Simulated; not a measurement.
# F6NaBa2Pd, a composed functional: a self-consistent calculation at fixed positions

Program: an electronic-structure code (development build), plane waves with its own PAW datasets. The cell is a known structure type with other elements put in, at an estimated volume. It was generated, and needn't be a real material.

## Input

Lengths are in Å, energies in eV and positions fractional. Keys for the starting density, mixing and convergence are left out.

```yaml
crystal:
  lattice:
    - [0.0, 4.44768477, 4.44768477]
    - [4.44768477, 0.0, 4.44768477]
    - [4.44768477, 4.44768477, 0.0]
  atoms:
    - { symbol: F, position: [0.767, 0.233, 0.233] }
    - { symbol: F, position: [0.233, 0.767, 0.233] }
    - { symbol: F, position: [0.233, 0.767, 0.767] }
    - { symbol: F, position: [0.767, 0.233, 0.767] }
    - { symbol: F, position: [0.233, 0.233, 0.767] }
    - { symbol: F, position: [0.767, 0.767, 0.233] }
    - { symbol: Na, position: [0.5, 0.5, 0.5] }
    - { symbol: Ba, position: [0.25, 0.25, 0.25] }
    - { symbol: Ba, position: [0.75, 0.75, 0.75] }
    - { symbol: Pd, position: [0.0, 0.0, 0.0] }
kpoints:
  mp_grid: { grid: [4, 4, 4], shift: [0.0, 0.0, 0.0] }
magnetization:
  spin_polarized: false
scf:
  occupations: { method: fermi_dirac, width: 0.0433 }
  lower_state_search: "off"
hamiltonian:
  pseudopotentials: { kind: paw }
  xc: { exchange: r2scan, correlation: pbe }
basis:
  ecutwfc: 500
```

## Result

- Free energy: -25269.8640 eV per cell, -2526.9864 eV per atom (its zero depends on the PAW datasets)
- Energy extrapolated to zero smearing: -25269.8310 eV per cell
- Valence electrons: 89
- k-points at the start of the run: 8
- Spin: not polarised

Electrons near each atom are the smooth valence density's integral over a sphere (radii in Å: F 0.96, Na 1.40, Ba 1.40, Pd 1.40). The spheres may overlap, only waves up to 11 Å⁻¹ are summed, and the values aren't ionic charges.

| Atom | Electrons |
|---|---|
| F 1 | 6.74 |
| F 2 | 6.74 |
| F 3 | 6.74 |
| F 4 | 6.74 |
| F 5 | 6.74 |
| F 6 | 6.74 |
| Na 7 | 8.36 |
| Ba 8 | 7.25 |
| Ba 9 | 7.25 |
| Pd 10 | 17.66 |

Long-wave Fourier components of the smooth valence density, as its integral over the cell times exp(-iG·r), in electrons:

| h k l | d, Å | Re | Im |
|---|---|---|---|
| 0 0 1 | 5.136 | 11.7 | 0.00 |
| 0 1 0 | 5.136 | 11.7 | 0.00 |
| 1 0 0 | 5.136 | 11.7 | 0.00 |
| 1 1 1 | 5.136 | 11.7 | 0.00 |
| 0 1 1 | 4.448 | 24.0 | 0.00 |
| 1 0 1 | 4.448 | 24.0 | 0.00 |
| 1 1 0 | 4.448 | 24.0 | 0.00 |
| 0 1 -1 | 3.145 | 15.5 | 0.00 |
| 1 0 -1 | 3.145 | 15.5 | 0.00 |
| 1 1 2 | 3.145 | 15.5 | 0.00 |
| 1 -1 0 | 3.145 | 15.5 | 0.00 |
| 1 2 1 | 3.145 | 15.5 | 0.00 |
| 2 1 1 | 3.145 | 15.5 | 0.00 |
| 1 1 -1 | 2.682 | 3.27 | 0.00 |

This state isn't known to be the ground state.
